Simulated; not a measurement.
# Fe2Cl2O2, a composed functional: a self-consistent calculation at fixed positions

Program: an electronic-structure code (development build), plane waves with its own PAW datasets. The cell matches entry 1010645 of the Crystallography Open Database, at 1.033 times its volume per atom.

## Input

Lengths are in Å, energies in eV and positions fractional. Keys for the starting density, mixing and convergence are left out.

```yaml
crystal:
  lattice:
    - [3.79035112, 0.0, 0.0]
    - [0.0, 7.73231629, 0.0]
    - [0.0, 0.0, 3.33550899]
  atoms:
    - { symbol: Fe, position: [0.0, 0.097, 0.5], spin: 4.0 }
    - { symbol: Fe, position: [0.5, 0.903, 0.0], spin: 4.0 }
    - { symbol: Cl, position: [0.0, 0.305, 0.0], spin: 0.0 }
    - { symbol: Cl, position: [0.5, 0.695, 0.5], spin: 0.0 }
    - { symbol: O, position: [0.0, 0.917, 0.0], spin: 0.0 }
    - { symbol: O, position: [0.5, 0.083, 0.5], spin: 0.0 }
kpoints:
  mp_grid: { grid: [5, 3, 5], shift: [0, 0, 0] }
magnetization:
  spin_polarized: true
scf:
  occupations: { method: fermi_dirac }
hamiltonian:
  pseudopotentials: { kind: paw }
  xc: { preset: r2scan0, exx: 0.117 }
basis:
  ecutwfc: 500
```

## Result

- Free energy: -12276.4464 eV per cell, -2046.0744 eV per atom (its zero depends on the PAW datasets)
- Energy extrapolated to zero smearing: -12276.4464 eV per cell
- Valence electrons: 58
- k-points at the start of the run: 18
- Spin: collinear
- Total spin moment of the cell: about 10.0 μB

Electrons near each atom are the smooth valence density's integral over a sphere (radii in Å: Fe 1.40, Cl 1.28, O 0.95). The spheres may overlap, only waves up to 11 Å⁻¹ are summed, and the values aren't ionic charges. The spin moments are the program's own, from other spheres that don't overlap.

| Atom | Electrons | Spin moment, μB |
|---|---|---|
| Fe 1 | 15.79 | 3.87 |
| Fe 2 | 15.79 | 3.87 |
| Cl 3 | 6.30 | 0.23 |
| Cl 4 | 6.30 | 0.23 |
| O 5 | 5.79 | 0.45 |
| O 6 | 5.79 | 0.45 |

Long-wave Fourier components of the smooth valence density, as its integral over the cell times exp(-iG·r), in electrons:

| h k l | d, Å | Re | Im |
|---|---|---|---|
| 0 1 0 | 7.732 | 30.1 | 0.00 |
| 0 2 0 | 3.866 | 6.51 | 0.00 |
| 1 1 0 | 3.403 | 0.00 | -16.4 |
| 1 -1 0 | 3.403 | 0.00 | 16.4 |
| 0 1 1 | 3.063 | 0.00 | 10.6 |
| 0 1 -1 | 3.063 | 0.00 | 10.6 |
| 1 2 0 | 2.707 | 0.00 | -8.85 |
| 1 -2 0 | 2.707 | 0.00 | 8.85 |
| 0 3 0 | 2.577 | -0.54 | 0.00 |
| 0 2 1 | 2.526 | 0.00 | 29.0 |
| 0 2 -1 | 2.526 | 0.00 | 29.0 |
| 1 0 1 | 2.504 | -6.91 | 0.00 |
| 1 0 -1 | 2.504 | -6.91 | 0.00 |
| 1 1 1 | 2.382 | -10.8 | 0.00 |

This state isn't known to be the ground state. A hybrid can settle in a wrong state on a partly filled d or f shell, so these values are doubtful.
